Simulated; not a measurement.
# YBi, HSE06: a self-consistent calculation at fixed positions

Program: an electronic-structure code (development build), plane waves with its own PAW datasets. The cell is a known structure type with other elements put in, then strained and with its atoms displaced. It was generated, and needn't be a real material.

## Input

Lengths are in Å, energies in eV and positions fractional. Keys for the starting density, mixing and convergence are left out.

```yaml
crystal:
  lattice:
    - [-0.003342, 3.199509, 3.139228]
    - [3.196672, 0.037307, 3.09858]
    - [3.107584, 3.069772, 0.126394]
  atoms:
    - { symbol: "Y", position: [0.997615, 0.065392, 0.872762] }
    - { symbol: Bi, position: [0.53646, 0.549925, 0.498923] }
kpoints:
  mp_grid: { grid: [3, 3, 3], shift: [0, 0, 0] }
magnetization:
  spin_polarized: false
scf:
  occupations: { method: fermi_dirac }
hamiltonian:
  pseudopotentials: { kind: paw }
  xc: hse06
basis:
  ecutwfc: 420
```

## Result

The hybrid ran on the mesh above. Its free energy and density were then corrected to a 5×5×5 mesh, by adding the change that a PBE run showed between the two meshes.

- Free energy: -16252.5523 eV per cell, -8126.2761 eV per atom (its zero depends on the PAW datasets)
- Valence electrons: 26
- k-points at the start of the run: 14
- Spin: not polarised

Electrons near each atom are the smooth valence density's integral over a sphere (radii in Å: Y 1.40, Bi 1.40). The spheres may overlap, only waves up to 11 Å⁻¹ are summed, and the values aren't ionic charges.

| Atom | Electrons |
|---|---|
| Y 1 | 8.93 |
| Bi 2 | 13.24 |

Long-wave Fourier components of the smooth valence density, as the integral over the cell of the density times exp(-iG·r), in electrons:

| h k l | d, Å | Re | Im |
|---|---|---|---|
| 1 0 0 | 3.654 | -3.05 | 2.30 |
| 1 1 1 | 3.651 | -2.46 | 7.46 |
| 0 1 0 | 3.588 | -3.30 | 0.44 |
| 0 0 1 | 3.455 | -4.98 | 4.29 |
| 0 1 1 | 3.152 | 13.1 | -0.46 |
| 1 0 1 | 3.111 | 11.7 | 2.07 |
| 1 1 0 | 3.051 | 11.8 | -6.23 |
| 1 -1 0 | 2.249 | 8.41 | 1.86 |
| 2 1 1 | 2.241 | 6.98 | -2.22 |
| 1 2 1 | 2.225 | 6.92 | -3.93 |
| 1 1 2 | 2.181 | 5.57 | 0.60 |
| 1 0 -1 | 2.161 | 7.15 | -3.50 |
| 0 1 -1 | 2.121 | 5.65 | -4.47 |
| 2 0 1 | 1.915 | -1.67 | 3.60 |

This state isn't known to be the ground state.
